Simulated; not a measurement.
# O4K2F2S2, PBE: a self-consistent calculation at fixed positions

Program: an electronic-structure code (development build), plane waves with its own PAW datasets. The cell is strained, with displaced atoms. It was generated, and needn't be a real material.

## Input

Lengths are in Å, energies in eV and positions fractional. Keys for the starting density, mixing and convergence are left out.

```yaml
crystal:
  lattice:
    - [7.171094, 0.074645, -0.0315]
    - [0.060718, 5.814721, -0.020212]
    - [-1.481187, -0.031044, 4.575039]
  atoms:
    - { symbol: O, position: [0.696437, 0.042922, 0.320744] }
    - { symbol: O, position: [0.302336, 0.548044, 0.655266] }
    - { symbol: O, position: [0.330163, 0.962737, 0.685329] }
    - { symbol: O, position: [0.697092, 0.458544, 0.321629] }
    - { symbol: K, position: [0.293964, 0.258568, 0.159625] }
    - { symbol: K, position: [0.70081, 0.725458, 0.839557] }
    - { symbol: F, position: [0.883031, 0.256442, 0.7879] }
    - { symbol: F, position: [0.124772, 0.769281, 0.206768] }
    - { symbol: S, position: [0.819557, 0.237957, 0.431778] }
    - { symbol: S, position: [0.167151, 0.732798, 0.580446] }
kpoints:
  mp_grid: { grid: [3, 3, 4], shift: [0.5, 0.0, 0.5] }
magnetization:
  spin_polarized: false
scf:
  occupations: { method: fermi_dirac }
  lower_state_search: "off"
hamiltonian:
  pseudopotentials: { kind: paw }
  xc: pbe
basis:
  ecutwfc: 420
```

## Result

- Free energy: -8766.8421 eV per cell, -876.6842 eV per atom (its zero depends on the PAW datasets)
- Energy extrapolated to zero smearing: -8766.8421 eV per cell
- Valence electrons: 68
- k-points at the start of the run: 18
- Spin: not polarised

Electrons near each atom are the smooth valence density's integral over a sphere (radii in Å: O 0.95, K 1.40, F 0.96, S 1.32). The spheres may overlap, only waves up to 11 Å⁻¹ are summed, and the values aren't ionic charges.

| Atom | Electrons |
|---|---|
| O 1 | 5.93 |
| O 2 | 5.99 |
| O 3 | 5.58 |
| O 4 | 5.81 |
| K 5 | 7.80 |
| K 6 | 7.80 |
| F 7 | 6.78 |
| F 8 | 6.71 |
| S 9 | 8.15 |
| S 10 | 7.29 |

Long-wave Fourier components of the smooth valence density, as its integral over the cell times exp(-iG·r), in electrons:

| h k l | d, Å | Re | Im |
|---|---|---|---|
| 1 0 0 | 6.812 | 1.29 | 0.23 |
| 0 1 0 | 5.814 | -0.94 | -0.12 |
| 0 0 1 | 4.568 | -6.42 | -0.06 |
| 1 0 -1 | 4.499 | -1.19 | 0.18 |
| 1 1 0 | 4.461 | 7.56 | -1.05 |
| 1 -1 0 | 4.384 | -7.97 | -0.21 |
| 0 1 -1 | 3.604 | 6.23 | 1.23 |
| 1 1 -1 | 3.590 | -22.5 | -0.01 |
| 0 1 1 | 3.580 | -5.51 | -0.98 |
| 1 -1 -1 | 3.527 | 21.5 | -0.34 |
| 2 0 0 | 3.406 | -25.7 | 0.51 |
| 1 0 1 | 3.342 | 2.59 | -0.49 |
| 2 0 -1 | 3.261 | 19.1 | -2.87 |
| 2 1 0 | 2.962 | 18.7 | 1.07 |

This state isn't known to be the ground state.
